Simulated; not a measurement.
# Nb4Ir4Ge4, PBE: a self-consistent calculation at fixed positions

Program: an electronic-structure code (development build), plane waves with its own PAW datasets. The cell is strained, with displaced atoms. It was generated, and needn't be a real material.

## Input

Lengths are in Å, energies in eV and positions fractional. Keys for the starting density, mixing and convergence are left out.

```yaml
crystal:
  lattice:
    - [6.381308, 0.03046, -0.088094]
    - [0.018367, 3.928939, 0.07486]
    - [-0.101146, 0.142543, 7.734938]
  atoms:
    - { symbol: Nb, position: [0.963949, 0.266258, 0.68857] }
    - { symbol: Nb, position: [0.510833, 0.69843, 0.206764] }
    - { symbol: Nb, position: [0.475171, 0.275088, 0.81338] }
    - { symbol: Nb, position: [0.026878, 0.70961, 0.326751] }
    - { symbol: Ir, position: [0.386847, 0.304703, 0.441922] }
    - { symbol: Ir, position: [0.147902, 0.77898, 0.939231] }
    - { symbol: Ir, position: [0.879483, 0.250184, 0.088313] }
    - { symbol: Ir, position: [0.624771, 0.741552, 0.564572] }
    - { symbol: Ge, position: [0.736471, 0.300497, 0.381871] }
    - { symbol: Ge, position: [0.780534, 0.716803, 0.876955] }
    - { symbol: Ge, position: [0.190928, 0.252492, 0.12578] }
    - { symbol: Ge, position: [0.271504, 0.796626, 0.626218] }
kpoints:
  mp_grid: { grid: [3, 5, 3], shift: [0.0, 0.5, 0.0] }
magnetization:
  spin_polarized: false
scf:
  occupations: { method: fermi_dirac }
  lower_state_search: "off"
hamiltonian:
  pseudopotentials: { kind: paw }
  xc: pbe
basis:
  ecutwfc: 420
```

## Result

- Free energy: -83131.2420 eV per cell, -6927.6035 eV per atom (its zero depends on the PAW datasets)
- Energy extrapolated to zero smearing: -83131.1405 eV per cell
- Valence electrons: 176
- k-points at the start of the run: 23
- Spin: not polarised

Electrons near each atom are the smooth valence density's integral over a sphere (radii in Å: Nb 1.40, Ir 1.40, Ge 1.40). The spheres may overlap, only waves up to 11 Å⁻¹ are summed, and the values aren't ionic charges.

| Atom | Electrons |
|---|---|
| Nb 1 | 11.23 |
| Nb 2 | 11.37 |
| Nb 3 | 11.22 |
| Nb 4 | 11.35 |
| Ir 5 | 16.43 |
| Ir 6 | 16.26 |
| Ir 7 | 16.58 |
| Ir 8 | 16.41 |
| Ge 9 | 13.92 |
| Ge 10 | 13.52 |
| Ge 11 | 14.35 |
| Ge 12 | 13.65 |

Long-wave Fourier components of the smooth valence density, as the integral over the cell of the density times exp(-iG·r), in electrons:

| h k l | d, Å | Re | Im |
|---|---|---|---|
| 0 0 1 | 7.729 | -3.56 | -1.50 |
| 1 0 0 | 6.379 | 1.86 | -0.55 |
| 1 0 -1 | 4.987 | 25.9 | 0.33 |
| 1 0 1 | 4.856 | 27.6 | -6.63 |
| 0 1 0 | 3.927 | -12.6 | -0.23 |
| 0 0 2 | 3.864 | 8.32 | -0.49 |
| 0 1 1 | 3.555 | -13.8 | 6.22 |
| 0 1 -1 | 3.449 | 23.3 | -8.24 |
| 1 1 0 | 3.359 | 7.88 | -11.2 |
| 1 0 -2 | 3.346 | 12.3 | 2.52 |
| 1 -1 0 | 3.329 | 1.76 | -3.86 |
| 1 0 2 | 3.266 | -14.5 | -5.91 |
| 2 0 0 | 3.190 | -9.66 | 0.29 |
| 1 -1 -1 | 3.110 | -4.34 | 1.33 |

This state isn't known to be the ground state.
